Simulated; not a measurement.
# Mo2Rb4O8, a composed functional: a self-consistent calculation at fixed positions

Program: an electronic-structure code (development build), plane waves with its own PAW datasets. The cell is strained, with displaced atoms. It was generated, and needn't be a real material.

## Input

Lengths are in Å, energies in eV and positions fractional. Keys for the starting density, mixing and convergence are left out.

```yaml
crystal:
  lattice:
    - [-0.004974, 6.352834, 0.048256]
    - [6.515517, -3.181516, -0.033512]
    - [3.457973, -0.057259, -7.189877]
  atoms:
    - { symbol: Mo, position: [0.156329, 0.343177, 0.766842] }
    - { symbol: Mo, position: [0.809988, 0.62728, 0.233758] }
    - { symbol: Rb, position: [0.501586, 0.039411, 0.74188] }
    - { symbol: Rb, position: [0.488686, 0.959805, 0.231086] }
    - { symbol: O, position: [0.317419, 0.63187, 0.658797] }
    - { symbol: O, position: [0.662029, 0.338308, 0.373557] }
    - { symbol: O, position: [0.101485, 0.171899, 0.621321] }
    - { symbol: O, position: [0.934209, 0.885417, 0.295779] }
    - { symbol: Rb, position: [0.851098, 0.708956, 0.669843] }
    - { symbol: Rb, position: [0.166702, 0.333123, 0.252374] }
    - { symbol: O, position: [0.429018, 0.290064, 0.944277] }
    - { symbol: O, position: [0.121003, 0.719813, 0.072262] }
    - { symbol: O, position: [0.626666, 0.703759, 0.077947] }
    - { symbol: O, position: [0.89906, 0.290918, 0.928135] }
kpoints:
  mp_grid: { grid: [3, 3, 3], shift: [0.5, 0.5, 0.5] }
magnetization:
  spin_polarized: false
scf:
  occupations: { method: cold, width: 0.0142 }
  lower_state_search: "off"
hamiltonian:
  pseudopotentials: { kind: paw }
  xc: { exchange: { b88: 0.27, pbe: 0.73 }, correlation: lyp }
basis:
  ecutwfc: 420
```

## Result

- Free energy: -27551.8190 eV per cell, -1967.9871 eV per atom (its zero depends on the PAW datasets)
- Energy extrapolated to zero smearing: -27551.8190 eV per cell
- Valence electrons: 112
- k-points at the start of the run: 14
- Spin: not polarised

Electrons near each atom are the smooth valence density's integral over a sphere (radii in Å: Mo 1.40, Rb 1.40, O 0.95). The spheres may overlap, only waves up to 11 Å⁻¹ are summed, and the values aren't ionic charges.

| Atom | Electrons |
|---|---|
| Mo 1 | 13.37 |
| Mo 2 | 13.67 |
| Rb 3 | 7.46 |
| Rb 4 | 7.46 |
| O 5 | 5.76 |
| O 6 | 5.76 |
| O 7 | 5.58 |
| O 8 | 5.58 |
| Rb 9 | 7.47 |
| Rb 10 | 7.50 |
| O 11 | 5.41 |
| O 12 | 5.51 |
| O 13 | 5.66 |
| O 14 | 5.56 |

Long-wave Fourier components of the smooth valence density, as its integral over the cell times exp(-iG·r), in electrons:

| h k l | d, Å | Re | Im |
|---|---|---|---|
| 0 0 1 | 7.184 | 7.52 | -2.58 |
| 0 1 1 | 5.997 | 14.3 | 0.71 |
| 0 1 0 | 5.865 | -11.3 | -2.55 |
| 1 0 0 | 5.598 | 8.21 | -0.24 |
| 1 -1 0 | 5.574 | 8.74 | -0.36 |
| 1 -1 -1 | 4.964 | 13.8 | 3.08 |
| 1 0 1 | 4.901 | 16.1 | 0.08 |
| 1 0 -1 | 4.051 | -21.1 | -0.83 |
| 1 -1 1 | 3.998 | -20.5 | -2.15 |
| 0 1 2 | 3.913 | 24.0 | -2.85 |
| 0 1 -1 | 3.805 | -19.9 | 0.87 |
| 0 0 2 | 3.592 | -28.4 | -8.52 |
| 1 -2 -1 | 3.572 | -12.1 | -0.18 |
| 1 1 1 | 3.561 | -6.03 | -1.18 |

This state isn't known to be the ground state.
